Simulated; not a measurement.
# KNi2Ge2, a composed functional: a self-consistent calculation at fixed positions

Program: an electronic-structure code (development build), plane waves with its own PAW datasets. The cell is a known structure type with other elements put in, at an estimated volume. It was generated, and needn't be a real material.

## Input

Lengths are in Å, energies in eV and positions fractional. Keys for the starting density, mixing and convergence are left out.

```yaml
crystal:
  lattice:
    - [0.0, 4.331131, 0.0]
    - [4.331131, 0.0, 0.0]
    - [2.165565, 2.165565, -5.712389]
  atoms:
    - { symbol: K, position: [0.0, 0.0, 0.0] }
    - { symbol: Ni, position: [0.75, 0.25, 0.5] }
    - { symbol: Ni, position: [0.25, 0.75, 0.5] }
    - { symbol: Ge, position: [0.33842, 0.33842, 0.32316] }
    - { symbol: Ge, position: [0.66158, 0.66158, 0.67684] }
kpoints:
  mp_grid: { grid: [5, 5, 3], shift: [0.5, 0.5, 0.0] }
magnetization:
  spin_polarized: false
scf:
  occupations: { method: methfessel_paxton, width: 0.2014 }
  lower_state_search: "off"
hamiltonian:
  pseudopotentials: { kind: paw }
  xc: { exchange: r2scan, correlation: pbe }
basis:
  ecutwfc: 500
```

## Result

- Free energy: -21836.7924 eV per cell, -4367.3585 eV per atom (its zero depends on the PAW datasets)
- Energy extrapolated to zero smearing: -21836.7877 eV per cell
- Valence electrons: 73
- k-points at the start of the run: 24
- Spin: not polarised

Electrons near each atom are the smooth valence density's integral over a sphere (radii in Å: K 1.40, Ni 1.38, Ge 1.40). The spheres may overlap, only waves up to 11 Å⁻¹ are summed, and the values aren't ionic charges.

| Atom | Electrons |
|---|---|
| K 1 | 7.90 |
| Ni 2 | 17.67 |
| Ni 3 | 17.67 |
| Ge 4 | 13.08 |
| Ge 5 | 13.08 |

Long-wave Fourier components of the smooth valence density, as its integral over the cell times exp(-iG·r), in electrons:

| h k l | d, Å | Re | Im |
|---|---|---|---|
| 0 0 1 | 5.712 | -36.7 | 0.00 |
| 0 1 0 | 4.050 | -5.52 | 0.00 |
| 0 1 1 | 4.050 | -5.52 | 0.00 |
| 1 0 0 | 4.050 | -5.52 | 0.00 |
| 1 0 1 | 4.050 | -5.52 | 0.00 |
| 1 1 1 | 3.063 | -2.84 | 0.00 |
| 1 -1 0 | 3.063 | -2.84 | 0.00 |
| 0 1 2 | 2.860 | 23.5 | 0.00 |
| 0 1 -1 | 2.860 | 23.5 | 0.00 |
| 1 0 2 | 2.860 | 23.5 | 0.00 |
| 1 0 -1 | 2.860 | 23.5 | 0.00 |
| 0 0 2 | 2.856 | 19.9 | 0.00 |
| 1 1 0 | 2.699 | 22.3 | 0.00 |
| 1 1 2 | 2.699 | 22.3 | 0.00 |

This state isn't known to be the ground state.
